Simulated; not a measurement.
# Ag4Lu, PBE: a self-consistent calculation at fixed positions

Program: an electronic-structure code (development build), plane waves with its own PAW datasets. The cell is strained, with displaced atoms. It was generated, and needn't be a real material.

## Input

Lengths are in Å, energies in eV and positions fractional. Keys for the starting density, mixing and convergence are left out.

```yaml
crystal:
  lattice:
    - [0.011283, -0.001719, 4.248902]
    - [3.440467, -3.413801, 2.134879]
    - [3.440095, 3.424711, -2.116781]
  atoms:
    - { symbol: Ag, position: [0.364577, 0.85214, 0.591436] }
    - { symbol: Ag, position: [0.243698, 0.333114, 0.819265] }
    - { symbol: Ag, position: [0.496942, 0.275256, 0.401626] }
    - { symbol: Ag, position: [0.810145, 0.667228, 0.215141] }
    - { symbol: Lu, position: [0.991813, 0.035438, 0.050998] }
kpoints:
  mp_grid: { grid: [5, 4, 4], shift: [0.0, 0.5, 0.5] }
magnetization:
  spin_polarized: false
scf:
  occupations: { method: fermi_dirac }
  lower_state_search: "off"
hamiltonian:
  pseudopotentials: { kind: paw }
  xc: pbe
basis:
  ecutwfc: 420
```

## Result

- Free energy: -45094.6331 eV per cell, -9018.9266 eV per atom (its zero depends on the PAW datasets)
- Energy extrapolated to zero smearing: -45094.6008 eV per cell
- Valence electrons: 101
- k-points at the start of the run: 40
- Spin: not polarised

Electrons near each atom are the smooth valence density's integral over a sphere (radii in Å: Ag 1.40, Lu 1.40). The spheres may overlap, only waves up to 11 Å⁻¹ are summed, and the values aren't ionic charges.

| Atom | Electrons |
|---|---|
| Ag 1 | 18.13 |
| Ag 2 | 18.15 |
| Ag 3 | 18.13 |
| Ag 4 | 18.11 |
| Lu 5 | 22.92 |

Long-wave Fourier components of the smooth valence density, as its integral over the cell times exp(-iG·r), in electrons:

| h k l | d, Å | Re | Im |
|---|---|---|---|
| 0 0 1 | 4.857 | 3.70 | -8.36 |
| 0 1 0 | 4.842 | 11.7 | -7.63 |
| 1 1 0 | 3.624 | -3.19 | 1.55 |
| 1 1 -1 | 3.610 | -1.60 | 2.56 |
| 1 0 0 | 3.607 | 1.03 | -11.0 |
| 1 0 -1 | 3.607 | 6.97 | 14.4 |
| 0 1 1 | 3.440 | 14.8 | -3.97 |
| 0 1 -1 | 3.418 | 0.12 | -5.01 |
| 1 1 1 | 2.497 | 9.89 | -3.13 |
| 1 2 0 | 2.494 | 49.7 | -16.2 |
| 1 0 1 | 2.488 | 54.0 | -0.55 |
| 1 0 -2 | 2.487 | -3.84 | 9.29 |
| 1 2 -1 | 2.485 | 16.7 | 4.71 |
| 1 1 -2 | 2.484 | 54.6 | 7.58 |

This state isn't known to be the ground state.
